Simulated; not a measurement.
# Yb2N2, r2SCAN: a self-consistent calculation at fixed positions

Program: an electronic-structure code (development build), plane waves with its own PAW datasets. The cell is a known structure type with other elements put in, at an estimated volume. It was generated, and needn't be a real material.

## Input

Lengths are in Å, energies in eV and positions fractional. Keys for the starting density, mixing and convergence are left out.

```yaml
crystal:
  lattice:
    - [4.62908012, 2.31454006, 2.31454006]
    - [2.31454006, 4.62908012, 2.31454006]
    - [2.31454006, 2.31454006, 4.62908012]
  atoms:
    - { symbol: Yb, position: [0.0, 0.0, 0.0], spin: 1.0 }
    - { symbol: Yb, position: [0.5, 0.5, 0.5], spin: 1.0 }
    - { symbol: "N", position: [0.25, 0.25, 0.25] }
    - { symbol: "N", position: [0.75, 0.75, 0.75] }
kpoints:
  mp_grid: { grid: [6, 6, 6], shift: [0.5, 0.5, 0.5] }
magnetization:
  spin_polarized: true
scf:
  occupations: { method: fermi_dirac, width: 0.035 }
hamiltonian:
  pseudopotentials: { kind: paw }
  xc: r2scan
basis:
  ecutwfc: 500
```

## Result

- Free energy: -28387.3248 eV per cell, -7096.8312 eV per atom (its zero depends on the PAW datasets)
- Energy extrapolated to zero smearing: -28387.3200 eV per cell
- Valence electrons: 58
- k-points at the start of the run: 108 (the crystal's symmetry wasn't imposed)
- Spin: collinear
- Total spin moment of the cell: about 1.9 μB

Electrons near each atom are the smooth valence density's integral over a sphere (radii in Å: Yb 1.40, N 1.02). The spheres may overlap, only waves up to 11 Å⁻¹ are summed, and the values aren't ionic charges. The spin moments are the program's own, from other spheres that don't overlap.

| Atom | Electrons | Spin moment, μB |
|---|---|---|
| Yb 1 | 22.36 | 0.87 |
| Yb 2 | 22.36 | 0.87 |
| N 3 | 5.01 | 0.09 |
| N 4 | 5.01 | 0.09 |

Long-wave Fourier components of the smooth valence density, as its integral over the cell times exp(-iG·r), in electrons:

| h k l | d, Å | Re | Im |
|---|---|---|---|
| 0 1 1 | 2.673 | 24.0 | 0.00 |
| 1 0 1 | 2.673 | 23.9 | 0.00 |
| 1 1 0 | 2.673 | 23.9 | 0.00 |
| 2 2 2 | 2.673 | 24.0 | 0.00 |
| 1 1 2 | 2.314 | 32.5 | 0.00 |
| 1 2 1 | 2.314 | 32.5 | 0.00 |
| 2 1 1 | 2.314 | 32.5 | 0.00 |
| 0 1 -1 | 1.637 | 20.7 | 0.00 |
| 1 0 -1 | 1.637 | 20.7 | 0.00 |
| 1 -1 0 | 1.637 | 20.7 | 0.00 |
| 3 2 3 | 1.637 | 20.7 | 0.00 |
| 3 3 2 | 1.637 | 20.7 | 0.00 |
| 2 3 3 | 1.637 | 20.7 | 0.00 |
| 1 1 -1 | 1.412 | 0.05 | 0.00 |

This state isn't known to be the ground state.
